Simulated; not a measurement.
# BaH3, a composed functional: a self-consistent calculation at fixed positions

Program: an electronic-structure code (development build), plane waves with its own PAW datasets. The system is an isolated atom, molecule or cluster in a periodic box.

## Input

Lengths are in Å, energies in eV and positions fractional. Keys for the starting density, mixing and convergence are left out.

```yaml
crystal:
  lattice:
    - [8.429364, 0.0, 0.0]
    - [0.0, 10.529475, 0.0]
    - [0.0, 0.0, 10.956245]
  atoms:
    - { symbol: Ba, position: [0.573503943, 0.563291243, 0.501704876] }
    - { symbol: H, position: [0.444222211, 0.658568841, 0.671868354] }
    - { symbol: H, position: [0.426496057, 0.623411626, 0.328131646] }
    - { symbol: H, position: [0.541009248, 0.341431159, 0.522974868] }
kpoints:
  mp_grid: { grid: [1, 1, 1], shift: [0.0, 0.0, 0.0] }
magnetization:
  spin_polarized: false
scf:
  occupations: { method: gaussian, width: 0.1537 }
  lower_state_search: "off"
hamiltonian:
  pseudopotentials: { kind: paw }
  xc: { exchange: { slater: 0.22, rpw86: 0.78 }, correlation: lyp }
basis:
  ecutwfc: 420
```

## Result

- Free energy: -5980.6601 eV per cell, -1495.1650 eV per atom (its zero depends on the PAW datasets)
- Energy extrapolated to zero smearing: -5980.5911 eV per cell
- Valence electrons: 13
- k-points at the start of the run: 1
- Spin: not polarised

Electrons near each atom are the smooth valence density's integral over a sphere (radii in Å: Ba 1.40, H 0.66). The spheres may overlap, only waves up to 11 Å⁻¹ are summed, and the values aren't ionic charges.

| Atom | Electrons |
|---|---|
| Ba 1 | 7.31 |
| H 2 | 0.57 |
| H 3 | 0.57 |
| H 4 | 0.57 |

Long-wave Fourier components of the smooth valence density, as its integral over the cell times exp(-iG·r), in electrons:

| h k l | d, Å | Re | Im |
|---|---|---|---|
| 0 0 1 | 10.956 | -10.7 | 0.27 |
| 0 1 0 | 10.530 | -9.85 | 4.06 |
| 1 0 0 | 8.429 | -10.6 | 2.81 |
| 0 1 1 | 7.592 | 8.33 | -2.78 |
| 0 1 -1 | 7.592 | 8.39 | -2.81 |
| 1 0 1 | 6.681 | 8.49 | -3.37 |
| 1 0 -1 | 6.681 | 8.89 | -2.82 |
| 1 1 0 | 6.580 | 7.72 | -5.79 |
| 1 -1 0 | 6.580 | 8.23 | 0.70 |
| 1 1 1 | 5.641 | -5.95 | 4.86 |
| 1 1 -1 | 5.641 | -6.43 | 4.85 |
| 1 -1 1 | 5.641 | -7.19 | 0.49 |
| 1 -1 -1 | 5.641 | -7.46 | 0.45 |
| 0 0 2 | 5.478 | 6.40 | -0.46 |

This state isn't known to be the ground state.
